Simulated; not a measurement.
# Sr2RhSe4, LC-ωPBE: a self-consistent calculation at fixed positions

Program: an electronic-structure code (development build), plane waves with its own PAW datasets. The cell is a known structure type with other elements put in, at an estimated volume. It was generated, and needn't be a real material.

## Input

Lengths are in Å, energies in eV and positions fractional. Keys for the starting density, mixing and convergence are left out.

```yaml
crystal:
  lattice:
    - [0.0, 4.610605, 0.0]
    - [4.610605, 0.0, 0.0]
    - [2.305302, 2.305302, -7.601532]
  atoms:
    - { symbol: Sr, position: [0.14684, 0.14684, 0.70632] }
    - { symbol: Sr, position: [0.85316, 0.85316, 0.29368] }
    - { symbol: Rh, position: [0.5, 0.5, 0.0] }
    - { symbol: Se, position: [0.5, 0.0, 0.0] }
    - { symbol: Se, position: [0.0, 0.5, 0.0] }
    - { symbol: Se, position: [0.3381, 0.3381, 0.3238] }
    - { symbol: Se, position: [0.6619, 0.6619, 0.6762] }
kpoints:
  mp_grid: { grid: [2, 2, 1], shift: [0, 0, 0] }
magnetization:
  spin_polarized: false
scf:
  occupations: { method: fermi_dirac }
hamiltonian:
  pseudopotentials: { kind: paw }
  xc: lc_wpbe
basis:
  ecutwfc: 420
```

## Result

The hybrid ran on the mesh above. Its free energy and density were then corrected to a 4×4×3 mesh, by adding the change that a PBE run showed between the two meshes.

- Free energy: -35374.8779 eV per cell, -5053.5540 eV per atom (its zero depends on the PAW datasets)
- Valence electrons: 101
- k-points at the start of the run: 3
- Spin: not polarised

Electrons near each atom are the smooth valence density's integral over a sphere (radii in Å: Sr 1.40, Rh 1.40, Se 1.40). The spheres may overlap, only waves up to 11 Å⁻¹ are summed, and the values aren't ionic charges.

| Atom | Electrons |
|---|---|
| Sr 1 | 7.99 |
| Sr 2 | 7.99 |
| Rh 3 | 16.79 |
| Se 4 | 15.39 |
| Se 5 | 15.39 |
| Se 6 | 15.13 |
| Se 7 | 15.13 |

Long-wave Fourier components of the smooth valence density, as its integral over the cell times exp(-iG·r), in electrons:

| h k l | d, Å | Re | Im |
|---|---|---|---|
| 0 0 1 | 7.601 | 27.5 | 0.00 |
| 0 1 0 | 4.412 | -19.4 | 0.00 |
| 0 1 1 | 4.412 | -19.4 | 0.00 |
| 1 0 1 | 4.412 | -19.4 | 0.00 |
| 1 0 0 | 4.412 | -19.4 | 0.00 |
| 0 0 2 | 3.801 | 12.4 | 0.00 |
| 0 1 2 | 3.410 | 2.13 | 0.00 |
| 0 1 -1 | 3.410 | 2.14 | 0.00 |
| 1 0 2 | 3.410 | 2.13 | 0.00 |
| 1 0 -1 | 3.410 | 2.14 | 0.00 |
| 1 1 1 | 3.260 | 21.4 | 0.00 |
| 1 -1 0 | 3.260 | 21.4 | 0.00 |
| 1 1 0 | 2.996 | -23.4 | 0.00 |
| 1 1 2 | 2.996 | -23.4 | 0.00 |

A later search on this cell and these settings reached a state 66 meV per atom lower, so the state above isn't the ground state.
